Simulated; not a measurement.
# Pb4Au2, a composed functional: a self-consistent calculation at fixed positions

Program: an electronic-structure code (development build), plane waves with its own PAW datasets. The cell is strained, with displaced atoms. It was generated, and needn't be a real material.

## Input

Lengths are in Å, energies in eV and positions fractional. Keys for the starting density, mixing and convergence are left out.

```yaml
crystal:
  lattice:
    - [-0.096591, -0.038883, 5.792461]
    - [3.345836, -3.657952, 2.858861]
    - [3.475093, 3.690618, -2.983959]
  atoms:
    - { symbol: Pb, position: [0.605353, 0.530079, 0.798686] }
    - { symbol: Pb, position: [0.11458, 0.194574, 0.465054] }
    - { symbol: Pb, position: [0.343271, 0.499914, 0.191915] }
    - { symbol: Pb, position: [0.854723, 0.78203, 0.506445] }
    - { symbol: Au, position: [0.227305, 0.057294, 0.035274] }
    - { symbol: Au, position: [0.802516, 0.94778, 0.0127] }
kpoints:
  mp_grid: { grid: [3, 2, 2], shift: [0, 0, 0] }
magnetization:
  spin_polarized: false
scf:
  occupations: { method: fermi_dirac }
hamiltonian:
  pseudopotentials: { kind: paw }
  xc: { preset: r2scan0, exx: 0.299 }
basis:
  ecutwfc: 500
```

## Result

The hybrid ran on the mesh above. Its free energy and density were then corrected to a 4×4×4 mesh, by adding the change that an r2SCAN run showed between the two meshes.

- Free energy: -73990.6364 eV per cell, -12331.7727 eV per atom (its zero depends on the PAW datasets)
- Valence electrons: 94
- k-points at the start of the run: 8
- Spin: not polarised

Electrons near each atom are the smooth valence density's integral over a sphere (radii in Å: Pb 1.40, Au 1.40). The spheres may overlap, only waves up to 11 Å⁻¹ are summed, and the values aren't ionic charges.

| Atom | Electrons |
|---|---|
| Pb 1 | 12.03 |
| Pb 2 | 12.10 |
| Pb 3 | 12.08 |
| Pb 4 | 12.03 |
| Au 5 | 17.97 |
| Au 6 | 17.98 |

Long-wave Fourier components of the smooth valence density, as its integral over the cell times exp(-iG·r), in electrons:

| h k l | d, Å | Re | Im |
|---|---|---|---|
| 0 0 1 | 5.008 | 16.9 | -6.44 |
| 0 1 0 | 4.963 | 14.2 | 1.95 |
| 1 1 -1 | 4.568 | 0.32 | 0.56 |
| 1 0 0 | 4.509 | 7.27 | -1.55 |
| 1 0 -1 | 4.491 | 6.72 | 1.70 |
| 1 1 0 | 4.339 | -1.24 | -0.58 |
| 0 1 -1 | 3.655 | 19.2 | 4.10 |
| 0 1 1 | 3.409 | 9.94 | -4.58 |
| 2 1 -1 | 2.895 | 5.75 | 6.51 |
| 1 1 -2 | 2.857 | -23.2 | 0.10 |
| 1 -1 0 | 2.812 | 34.6 | 1.96 |
| 1 2 -1 | 2.801 | 13.1 | 1.24 |
| 1 0 1 | 2.789 | -19.4 | -5.23 |
| 1 0 -2 | 2.776 | 28.0 | 2.55 |

This state isn't known to be the ground state.
